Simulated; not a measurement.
# Nb2O6Ag2, PBE: a self-consistent calculation at fixed positions

Program: an electronic-structure code (development build), plane waves with its own PAW datasets. The cell is a known structure type with other elements put in, at an estimated volume. It was generated, and needn't be a real material. It carries a charge of +1 e.

## Input

Lengths are in Å, energies in eV and positions fractional. Keys for the starting density, mixing and convergence are left out.

```yaml
crystal:
  lattice:
    - [5.500283, 0.0, 0.0]
    - [-2.750141, 4.76339, 0.0]
    - [0.0, -3.17559, 4.548964]
  atoms:
    - { symbol: Nb, position: [0.0, 0.0, 0.0] }
    - { symbol: Nb, position: [0.5, 0.0, 0.5] }
    - { symbol: O, position: [0.8108, 0.5117, 0.753] }
    - { symbol: O, position: [0.2413, 0.0521, 0.753] }
    - { symbol: O, position: [0.7009, 0.9422, 0.753] }
    - { symbol: O, position: [0.7413, 0.9422, 0.253] }
    - { symbol: O, position: [0.2009, 0.5117, 0.253] }
    - { symbol: O, position: [0.3108, 0.0521, 0.253] }
    - { symbol: Ag, position: [0.2492, 0.4984, 0.7476] }
    - { symbol: Ag, position: [0.7492, 0.4984, 0.2476] }
kpoints:
  mp_grid: { grid: [4, 5, 4], shift: [0.5, 0.0, 0.0] }
magnetization:
  spin_polarized: false
scf:
  occupations: { method: fermi_dirac }
  lower_state_search: "off"
hamiltonian:
  pseudopotentials: { kind: paw }
  xc: pbe
total_charge: 1
basis:
  ecutwfc: 420
```

## Result

- Free energy: -27705.0548 eV per cell, -2770.5055 eV per atom (its zero depends on the PAW datasets)
- Energy extrapolated to zero smearing: -27704.9280 eV per cell
- Valence electrons: 99
- k-points at the start of the run: 40
- Spin: not polarised

Electrons near each atom are the smooth valence density's integral over a sphere (radii in Å: Nb 1.40, O 0.95, Ag 1.40). The spheres may overlap, only waves up to 11 Å⁻¹ are summed, and the values aren't ionic charges.

| Atom | Electrons |
|---|---|
| Nb 1 | 12.03 |
| Nb 2 | 12.03 |
| O 3 | 5.71 |
| O 4 | 5.71 |
| O 5 | 5.71 |
| O 6 | 5.71 |
| O 7 | 5.71 |
| O 8 | 5.71 |
| Ag 9 | 17.71 |
| Ag 10 | 17.71 |

Long-wave Fourier components of the smooth valence density, as the integral over the cell of the density times exp(-iG·r), in electrons:

| h k l | d, Å | Re | Im |
|---|---|---|---|
| 1 0 -1 | 3.906 | -3.72 | -0.82 |
| 0 1 0 | 3.906 | -3.72 | 0.82 |
| 1 -1 1 | 3.906 | -3.72 | 0.82 |
| 1 0 1 | 2.774 | 28.4 | 1.72 |
| 1 -1 -1 | 2.774 | 28.4 | -1.72 |
| 0 1 -2 | 2.774 | 28.4 | -1.72 |
| 1 1 -1 | 2.750 | 26.3 | 0.00 |
| 2 -1 0 | 2.750 | 26.3 | 0.00 |
| 1 -2 1 | 2.750 | 26.3 | 0.00 |
| 1 1 0 | 2.353 | -9.59 | 0.19 |
| 2 -1 1 | 2.353 | 9.59 | -0.19 |
| 2 -1 -1 | 2.353 | -9.59 | -0.19 |
| 1 1 -2 | 2.353 | 9.59 | 0.19 |
| 1 -2 0 | 2.353 | 9.59 | 0.19 |

This state isn't known to be the ground state.
